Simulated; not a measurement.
# Ag3Sc, a composed functional: a self-consistent calculation at fixed positions

Program: an electronic-structure code (development build), plane waves with its own PAW datasets. The cell is a crystal's, with a point defect. It was generated, and needn't be a real material.

## Input

Lengths are in Å, energies in eV and positions fractional. Keys for the starting density, mixing and convergence are left out.

```yaml
crystal:
  lattice:
    - [0.032316, 0.075648, 4.013897]
    - [3.30069, -3.292547, 1.971941]
    - [3.262718, 3.286891, -1.919725]
  atoms:
    - { symbol: Ag, position: [0.480994, 0.775297, 0.637039] }
    - { symbol: Ag, position: [0.541252, 0.183101, 0.362525] }
    - { symbol: Ag, position: [0.747554, 0.565474, 0.199383] }
    - { symbol: Sc, position: [0.014755, 0.990994, 0.96231] }
kpoints:
  mp_grid: { grid: [5, 4, 4], shift: [0.0, 0.5, 0.0] }
magnetization:
  spin_polarized: false
scf:
  occupations: { method: gaussian, width: 0.0114 }
  lower_state_search: "off"
hamiltonian:
  pseudopotentials: { kind: paw }
  xc: { exchange: r2scan, correlation: pbesol }
basis:
  ecutwfc: 500
```

## Result

- Free energy: -24980.6879 eV per cell, -6245.1720 eV per atom (its zero depends on the PAW datasets)
- Energy extrapolated to zero smearing: -24980.6878 eV per cell
- Valence electrons: 68
- k-points at the start of the run: 40
- Spin: not polarised

Electrons near each atom are the smooth valence density's integral over a sphere (radii in Å: Ag 1.40, Sc 1.40). The spheres may overlap, only waves up to 11 Å⁻¹ are summed, and the values aren't ionic charges.

| Atom | Electrons |
|---|---|
| Ag 1 | 18.17 |
| Ag 2 | 18.14 |
| Ag 3 | 18.15 |
| Sc 4 | 9.42 |

Long-wave Fourier components of the smooth valence density, as its integral over the cell times exp(-iG·r), in electrons:

| h k l | d, Å | Re | Im |
|---|---|---|---|
| 0 1 0 | 4.677 | 2.74 | 8.00 |
| 0 0 1 | 4.667 | -7.56 | -13.1 |
| 1 0 0 | 3.493 | -20.6 | 15.2 |
| 1 1 0 | 3.447 | -1.31 | -13.2 |
| 1 0 -1 | 3.398 | 6.86 | 0.94 |
| 1 1 -1 | 3.380 | -1.92 | -11.9 |
| 0 1 -1 | 3.326 | 12.2 | -9.34 |
| 0 1 1 | 3.281 | -16.7 | 12.1 |
| 1 0 1 | 2.431 | 31.4 | 3.08 |
| 1 -1 0 | 2.417 | -0.04 | -8.29 |
| 1 1 1 | 2.407 | 11.7 | 2.79 |
| 1 -1 -1 | 2.376 | 34.5 | -4.79 |
| 1 2 0 | 2.372 | 31.0 | 10.8 |
| 1 2 -1 | 2.357 | -17.3 | 4.61 |

This state isn't known to be the ground state.
